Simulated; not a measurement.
# Dy2N2, revPBE: a self-consistent calculation at fixed positions

Program: an electronic-structure code (development build), plane waves with its own PAW datasets. The cell is strained, with displaced atoms. It was generated, and needn't be a real material.

## Input

Lengths are in Å, energies in eV and positions fractional. Keys for the starting density, mixing and convergence are left out.

```yaml
crystal:
  lattice:
    - [-2.489903, -0.098702, 2.403035]
    - [2.467044, 0.104977, 2.380176]
    - [0.203679, 4.888681, 0.006275]
  atoms:
    - { symbol: Dy, position: [0.078696, 0.992098, 0.004935] }
    - { symbol: Dy, position: [0.474743, 0.45565, 0.496904] }
    - { symbol: "N", position: [0.993622, 0.988713, 0.508876] }
    - { symbol: "N", position: [0.585622, 0.570021, 0.021525] }
kpoints:
  mp_grid: { grid: [5, 5, 4], shift: [0.5, 0.0, 0.0] }
magnetization:
  spin_polarized: false
scf:
  occupations: { method: fermi_dirac, width: 0.0908 }
  lower_state_search: "off"
hamiltonian:
  pseudopotentials: { kind: paw }
  xc: revpbe
basis:
  ecutwfc: 420
```

## Result

- Free energy: -21994.3206 eV per cell, -5498.5802 eV per atom (its zero depends on the PAW datasets)
- Energy extrapolated to zero smearing: -21993.7656 eV per cell
- Valence electrons: 50
- k-points at the start of the run: 51
- Spin: not polarised

Electrons near each atom are the smooth valence density's integral over a sphere (radii in Å: Dy 1.40, N 1.02). The spheres may overlap, only waves up to 11 Å⁻¹ are summed, and the values aren't ionic charges.

| Atom | Electrons |
|---|---|
| Dy 1 | 18.13 |
| Dy 2 | 18.07 |
| N 3 | 4.79 |
| N 4 | 4.81 |

Long-wave Fourier components of the smooth valence density, as its integral over the cell times exp(-iG·r), in electrons:

| h k l | d, Å | Re | Im |
|---|---|---|---|
| 0 0 1 | 4.876 | -0.04 | -1.18 |
| 1 0 0 | 3.454 | -0.94 | -6.64 |
| 0 1 0 | 3.421 | 0.89 | -1.18 |
| 1 0 -1 | 2.895 | 16.7 | -2.80 |
| 0 1 1 | 2.882 | 17.8 | 5.65 |
| 1 0 1 | 2.748 | 16.2 | -1.78 |
| 0 1 -1 | 2.725 | 16.9 | 4.54 |
| 1 -1 0 | 2.472 | 25.7 | -7.24 |
| 0 0 2 | 2.438 | 26.9 | -1.34 |
| 1 1 0 | 2.392 | 23.2 | -2.11 |
| 1 -1 -1 | 2.282 | -1.20 | -3.48 |
| 1 1 1 | 2.150 | -1.39 | -10.7 |
| 1 1 -1 | 2.144 | -0.75 | -9.67 |
| 1 -1 1 | 2.135 | -1.50 | -4.44 |

This state isn't known to be the ground state.
